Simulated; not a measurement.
# Pd2KGa3, r2SCAN: a self-consistent calculation at fixed positions

Program: an electronic-structure code (development build), plane waves with its own PAW datasets. The cell is a known structure type with other elements put in, at an estimated volume. It was generated, and needn't be a real material.

## Input

Lengths are in Å, energies in eV and positions fractional. Keys for the starting density, mixing and convergence are left out.

```yaml
crystal:
  lattice:
    - [5.568253, 0.0, 0.0]
    - [-2.784127, 4.822253, 0.0]
    - [0.0, 0.0, 4.389185]
  atoms:
    - { symbol: Pd, position: [0.3333, 0.6667, 0.0] }
    - { symbol: Pd, position: [0.6666, 0.3333, 0.0] }
    - { symbol: K, position: [0.0, 0.0, 0.0] }
    - { symbol: Ga, position: [0.5, 0.0, 0.5] }
    - { symbol: Ga, position: [0.5, 0.5, 0.5] }
    - { symbol: Ga, position: [0.0, 0.5, 0.5] }
kpoints:
  mp_grid: { grid: [4, 4, 4], shift: [0.0, 0.0, 0.0] }
magnetization:
  spin_polarized: false
scf:
  occupations: { method: fermi_dirac, width: 0.1131 }
  lower_state_search: "off"
hamiltonian:
  pseudopotentials: { kind: paw }
  xc: r2scan
basis:
  ecutwfc: 500
```

## Result

- Free energy: -26886.8071 eV per cell, -4481.1345 eV per atom (its zero depends on the PAW datasets)
- Energy extrapolated to zero smearing: -26886.7592 eV per cell
- Valence electrons: 84
- k-points at the start of the run: 21
- Spin: not polarised

Electrons near each atom are the smooth valence density's integral over a sphere (radii in Å: Pd 1.40, K 1.40, Ga 1.40). The spheres may overlap, only waves up to 11 Å⁻¹ are summed, and the values aren't ionic charges.

| Atom | Electrons |
|---|---|
| Pd 1 | 17.28 |
| Pd 2 | 17.28 |
| K 3 | 7.85 |
| Ga 4 | 11.95 |
| Ga 5 | 11.94 |
| Ga 6 | 11.94 |

Long-wave Fourier components of the smooth valence density, as its integral over the cell times exp(-iG·r), in electrons:

| h k l | d, Å | Re | Im |
|---|---|---|---|
| 0 1 0 | 4.822 | -19.3 | 0.00 |
| 1 0 0 | 4.822 | -19.3 | 0.00 |
| 1 -1 0 | 4.822 | -19.3 | 0.00 |
| 0 0 1 | 4.389 | 3.71 | 0.00 |
| 0 1 1 | 3.246 | 2.50 | 0.00 |
| 0 1 -1 | 3.246 | 2.50 | 0.00 |
| 1 0 1 | 3.246 | 2.49 | 0.00 |
| 1 0 -1 | 3.246 | 2.49 | 0.00 |
| 1 -1 1 | 3.246 | 2.49 | 0.00 |
| 1 -1 -1 | 3.246 | 2.49 | 0.00 |
| 1 1 0 | 2.784 | 17.9 | 0.01 |
| 1 -2 0 | 2.784 | 17.9 | 0.01 |
| 2 -1 0 | 2.784 | 17.9 | 0.01 |
| 0 2 0 | 2.411 | 18.3 | 0.00 |

This state isn't known to be the ground state.
